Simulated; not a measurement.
# Pb4Ru4, r2SCAN0: a self-consistent calculation at fixed positions

Program: an electronic-structure code (development build), plane waves with its own PAW datasets. The cell is a known structure type with other elements put in, at an estimated volume. It was generated, and needn't be a real material.

## Input

Lengths are in Å, energies in eV and positions fractional. Keys for the starting density, mixing and convergence are left out.

```yaml
crystal:
  lattice:
    - [6.25502339, 0.0, 0.0]
    - [0.0, 5.82818256, 0.0]
    - [0.0, 0.0, 5.070063]
  atoms:
    - { symbol: Pb, position: [0.2309, 0.9792, 0.25] }
    - { symbol: Pb, position: [0.7691, 0.0208, 0.75] }
    - { symbol: Pb, position: [0.2309, 0.5208, 0.75] }
    - { symbol: Pb, position: [0.7691, 0.4792, 0.25] }
    - { symbol: Ru, position: [0.8691, 0.0886, 0.25] }
    - { symbol: Ru, position: [0.1309, 0.9114, 0.75] }
    - { symbol: Ru, position: [0.8691, 0.4114, 0.75] }
    - { symbol: Ru, position: [0.1309, 0.5886, 0.25] }
kpoints:
  mp_grid: { grid: [2, 2, 3], shift: [0, 0, 0] }
magnetization:
  spin_polarized: false
scf:
  occupations: { method: fermi_dirac }
hamiltonian:
  pseudopotentials: { kind: paw }
  xc: r2scan0
basis:
  ecutwfc: 500
```

## Result

The hybrid ran on the mesh above. Its free energy and density were then corrected to a 3×3×4 mesh, by adding the change that an r2SCAN run showed between the two meshes.

- Free energy: -71217.5925 eV per cell, -8902.1991 eV per atom (its zero depends on the PAW datasets)
- Valence electrons: 120
- k-points at the start of the run: 8
- Spin: not polarised

Electrons near each atom are the smooth valence density's integral over a sphere (radii in Å: Pb 1.40, Ru 1.40). The spheres may overlap, only waves up to 11 Å⁻¹ are summed, and the values aren't ionic charges.

| Atom | Electrons |
|---|---|
| Pb 1 | 12.52 |
| Pb 2 | 12.52 |
| Pb 3 | 12.52 |
| Pb 4 | 12.52 |
| Ru 5 | 15.53 |
| Ru 6 | 15.53 |
| Ru 7 | 15.53 |
| Ru 8 | 15.53 |

Long-wave Fourier components of the smooth valence density, as its integral over the cell times exp(-iG·r), in electrons:

| h k l | d, Å | Re | Im |
|---|---|---|---|
| 1 0 0 | 6.255 | 44.3 | 0.00 |
| 1 1 0 | 4.264 | 24.3 | 0.00 |
| 1 -1 0 | 4.264 | -24.3 | 0.00 |
| 1 1 1 | 3.263 | -6.01 | 0.00 |
| 1 1 -1 | 3.263 | 6.01 | 0.00 |
| 1 -1 1 | 3.263 | -6.01 | 0.00 |
| 1 -1 -1 | 3.263 | 6.01 | 0.00 |
| 2 0 0 | 3.127 | -33.2 | 0.00 |
| 0 2 0 | 2.914 | 44.5 | 0.00 |
| 2 1 0 | 2.756 | 19.7 | 0.00 |
| 2 -1 0 | 2.756 | -19.7 | 0.00 |
| 1 2 0 | 2.642 | 13.2 | 0.00 |
| 1 -2 0 | 2.642 | 13.2 | 0.00 |
| 0 0 2 | 2.535 | -57.1 | 0.00 |

This state isn't known to be the ground state.
